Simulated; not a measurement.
# Rb2TeCl6, r2SCAN: a self-consistent calculation at fixed positions

Program: an electronic-structure code (development build), plane waves with its own PAW datasets. The cell is a slab in vacuum. It was generated, and needn't be a real material.

## Input

Lengths are in Å, energies in eV and positions fractional. Keys for the starting density, mixing and convergence are left out.

```yaml
crystal:
  lattice:
    - [7.396301, 0.0, 0.0]
    - [3.709273, -6.434154, 0.0]
    - [0.0, 0.0, 21.61308876]
  atoms:
    - { symbol: Rb, position: [0.382905, 0.32222, 0.46299037] }
    - { symbol: Rb, position: [0.039983, 0.033293, 0.60022192] }
    - { symbol: Te, position: [0.04822, 0.05155, 0.39328021] }
    - { symbol: Cl, position: [0.89058, 0.322892, 0.44443178] }
    - { symbol: Cl, position: [0.558133, 0.540858, 0.60671979] }
    - { symbol: Cl, position: [0.558773, 0.064397, 0.59778203] }
    - { symbol: Cl, position: [0.887055, 0.875801, 0.45295602] }
    - { symbol: Cl, position: [0.372951, 0.841534, 0.46265674] }
    - { symbol: Cl, position: [0.082165, 0.522079, 0.60107443] }
kpoints:
  mp_grid: { grid: [3, 3, 1], shift: [0.0, 0.0, 0.0] }
magnetization:
  spin_polarized: false
scf:
  occupations: { method: fermi_dirac }
  lower_state_search: "off"
hamiltonian:
  pseudopotentials: { kind: paw }
  xc: r2scan
efield:
  axis: 3
  dipole_correction: true
  amplitude: -0.086
basis:
  ecutwfc: 500
```

## Result

- Free energy: -20058.1251 eV per cell, -2228.6806 eV per atom (its zero depends on the PAW datasets)
- Energy extrapolated to zero smearing: -20057.9532 eV per cell
- Valence electrons: 76
- k-points at the start of the run: 5
- Spin: not polarised

Electrons near each atom are the smooth valence density's integral over a sphere (radii in Å: Rb 1.40, Te 1.40, Cl 1.28). The spheres may overlap, only waves up to 11 Å⁻¹ are summed, and the values aren't ionic charges.

| Atom | Electrons |
|---|---|
| Rb 1 | 7.43 |
| Rb 2 | 7.42 |
| Te 3 | 14.25 |
| Cl 4 | 6.41 |
| Cl 5 | 6.00 |
| Cl 6 | 6.03 |
| Cl 7 | 6.14 |
| Cl 8 | 6.12 |
| Cl 9 | 6.02 |

Long-wave Fourier components of the smooth valence density, as the integral over the cell of the density times exp(-iG·r), in electrons:

| h k l | d, Å | Re | Im |
|---|---|---|---|
| 0 0 1 | 21.613 | -64.5 | 0.05 |
| 0 0 2 | 10.806 | 35.7 | 2.01 |
| 0 0 3 | 7.204 | -2.69 | -6.81 |
| 0 1 0 | 6.434 | 15.5 | -8.24 |
| 1 1 0 | 6.417 | 14.3 | -5.49 |
| 1 0 0 | 6.408 | 13.4 | -5.85 |
| 0 1 1 | 6.167 | -15.4 | -1.70 |
| 0 1 -1 | 6.167 | -9.86 | 15.3 |
| 1 1 1 | 6.152 | -16.8 | -2.10 |
| 1 1 -1 | 6.152 | -5.55 | 9.71 |
| 1 0 1 | 6.143 | -12.2 | -3.42 |
| 1 0 -1 | 6.143 | -8.27 | 13.5 |
| 0 1 2 | 5.528 | 9.64 | 9.54 |
| 0 1 -2 | 5.528 | 1.02 | -15.9 |

This state isn't known to be the ground state.
